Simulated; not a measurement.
# Mg4Sb4Ba3, a composed functional: a self-consistent calculation at fixed positions

Program: an electronic-structure code (development build), plane waves with its own PAW datasets. The system is an isolated atom, molecule or cluster in a periodic box.

## Input

Lengths are in Å, energies in eV and positions fractional. Keys for the starting density, mixing and convergence are left out.

```yaml
crystal:
  lattice:
    - [15.125387, 0.0, 0.0]
    - [0.0, 13.644629, 0.0]
    - [0.0, 0.0, 13.655424]
  atoms:
    - { symbol: Mg, position: [0.635905792, 0.692439192, 0.644352745] }
    - { symbol: Mg, position: [0.53025471, 0.49806125, 0.522320541] }
    - { symbol: Sb, position: [0.452265611, 0.689606288, 0.572223706] }
    - { symbol: Sb, position: [0.715689092, 0.501936501, 0.59565321] }
    - { symbol: Mg, position: [0.72254904, 0.471336781, 0.383358854] }
    - { symbol: Sb, position: [0.53890312, 0.469636975, 0.30731767] }
    - { symbol: Ba, position: [0.378071828, 0.658612037, 0.325044601] }
    - { symbol: Mg, position: [0.622446857, 0.338518337, 0.69268233] }
    - { symbol: Sb, position: [0.437423079, 0.338003198, 0.620247902] }
    - { symbol: Ba, position: [0.27745096, 0.52665496, 0.636727548] }
    - { symbol: Ba, position: [0.363159348, 0.307560808, 0.377336107] }
kpoints:
  mp_grid: { grid: [1, 1, 1], shift: [0.0, 0.0, 0.0] }
magnetization:
  spin_polarized: false
scf:
  occupations: { method: cold, width: 0.0532 }
  lower_state_search: "off"
hamiltonian:
  pseudopotentials: { kind: paw }
  xc: { exchange: r2scan, correlation: pbesol }
basis:
  ecutwfc: 500
```

## Result

- Free energy: -51668.7238 eV per cell, -4697.1567 eV per atom (its zero depends on the PAW datasets)
- Energy extrapolated to zero smearing: -51668.7238 eV per cell
- Valence electrons: 130
- k-points at the start of the run: 1
- Spin: not polarised

Electrons near each atom are the smooth valence density's integral over a sphere (radii in Å: Mg 1.40, Sb 1.40, Ba 1.40). The spheres may overlap, only waves up to 11 Å⁻¹ are summed, and the values aren't ionic charges.

| Atom | Electrons |
|---|---|
| Mg 1 | 8.64 |
| Mg 2 | 8.80 |
| Sb 3 | 13.07 |
| Sb 4 | 13.08 |
| Mg 5 | 8.64 |
| Sb 6 | 13.06 |
| Ba 7 | 7.29 |
| Mg 8 | 8.64 |
| Sb 9 | 13.08 |
| Ba 10 | 7.30 |
| Ba 11 | 7.30 |

Long-wave Fourier components of the smooth valence density, as its integral over the cell times exp(-iG·r), in electrons:

| h k l | d, Å | Re | Im |
|---|---|---|---|
| 1 0 0 | 15.125 | -84.8 | 11.1 |
| 0 0 1 | 13.655 | -84.6 | 15.2 |
| 0 1 0 | 13.645 | -87.7 | -1.94 |
| 1 0 1 | 10.136 | 46.4 | -14.2 |
| 1 0 -1 | 10.136 | 62.3 | -0.01 |
| 1 1 0 | 10.131 | 53.4 | -14.6 |
| 1 -1 0 | 10.131 | 52.2 | -17.3 |
| 0 1 1 | 9.652 | 56.2 | -6.62 |
| 0 1 -1 | 9.652 | 58.0 | 2.39 |
| 1 1 1 | 8.136 | -32.4 | 9.58 |
| 1 1 -1 | 8.136 | -30.5 | 18.8 |
| 1 -1 1 | 8.136 | -33.7 | 9.84 |
| 1 -1 -1 | 8.136 | -35.7 | 8.94 |
| 2 0 0 | 7.563 | 12.2 | -0.42 |

This state isn't known to be the ground state.
